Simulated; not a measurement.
# Pb2Pd4Pr4, PBE: a self-consistent calculation at fixed positions

Program: an electronic-structure code (development build), plane waves with its own PAW datasets. The cell is strained, with displaced atoms. It was generated, and needn't be a real material.

## Input

Lengths are in Å, energies in eV and positions fractional. Keys for the starting density, mixing and convergence are left out.

```yaml
crystal:
  lattice:
    - [8.003861, 0.004508, -0.190636]
    - [0.004508, 8.013272, 0.036702]
    - [-0.092836, 0.017873, 3.865235]
  atoms:
    - { symbol: Pb, position: [0.002996, 0.000974, 0.955902] }
    - { symbol: Pb, position: [0.496894, 0.496259, 0.976164] }
    - { symbol: Pd, position: [0.382136, 0.901245, 0.971513] }
    - { symbol: Pd, position: [0.115947, 0.380868, 0.98445] }
    - { symbol: Pd, position: [0.620054, 0.127934, 0.988076] }
    - { symbol: Pd, position: [0.889832, 0.584189, 0.005356] }
    - { symbol: Pr, position: [0.192564, 0.674597, 0.455597] }
    - { symbol: Pr, position: [0.309303, 0.185163, 0.464864] }
    - { symbol: Pr, position: [0.830632, 0.320484, 0.578236] }
    - { symbol: Pr, position: [0.69909, 0.817129, 0.488959] }
kpoints:
  mp_grid: { grid: [3, 3, 5], shift: [0.0, 0.5, 0.5] }
magnetization:
  spin_polarized: false
scf:
  occupations: { method: fermi_dirac }
  lower_state_search: "off"
hamiltonian:
  pseudopotentials: { kind: paw }
  xc: pbe
basis:
  ecutwfc: 420
```

## Result

- Free energy: -79447.1430 eV per cell, -7944.7143 eV per atom (its zero depends on the PAW datasets)
- Energy extrapolated to zero smearing: -79446.2355 eV per cell
- Valence electrons: 152
- k-points at the start of the run: 23
- Spin: not polarised

Electrons near each atom are the smooth valence density's integral over a sphere (radii in Å: Pb 1.40, Pd 1.40, Pr 1.40). The spheres may overlap, only waves up to 11 Å⁻¹ are summed, and the values aren't ionic charges.

| Atom | Electrons |
|---|---|
| Pb 1 | 12.09 |
| Pb 2 | 12.06 |
| Pd 3 | 17.29 |
| Pd 4 | 17.48 |
| Pd 5 | 17.29 |
| Pd 6 | 17.43 |
| Pr 7 | 10.40 |
| Pr 8 | 10.44 |
| Pr 9 | 10.52 |
| Pr 10 | 10.37 |

Long-wave Fourier components of the smooth valence density, as its integral over the cell times exp(-iG·r), in electrons:

| h k l | d, Å | Re | Im |
|---|---|---|---|
| 0 1 0 | 8.013 | -2.38 | -5.92 |
| 1 0 0 | 7.997 | 2.64 | -1.27 |
| 1 1 0 | 5.665 | -19.3 | -2.41 |
| 1 -1 0 | 5.656 | -20.9 | -0.52 |
| 0 2 0 | 4.006 | 11.2 | 1.20 |
| 2 0 0 | 3.998 | 3.60 | 1.96 |
| 0 0 1 | 3.862 | 44.4 | 7.68 |
| 1 2 0 | 3.584 | 16.4 | 1.63 |
| 1 -2 0 | 3.580 | -11.3 | -1.74 |
| 2 1 0 | 3.580 | -17.1 | -2.63 |
| 2 -1 0 | 3.576 | 13.0 | 0.68 |
| 1 0 -1 | 3.545 | 3.36 | -0.66 |
| 0 1 1 | 3.491 | 2.77 | -3.08 |
| 0 1 -1 | 3.466 | -5.44 | -6.63 |

This state isn't known to be the ground state.
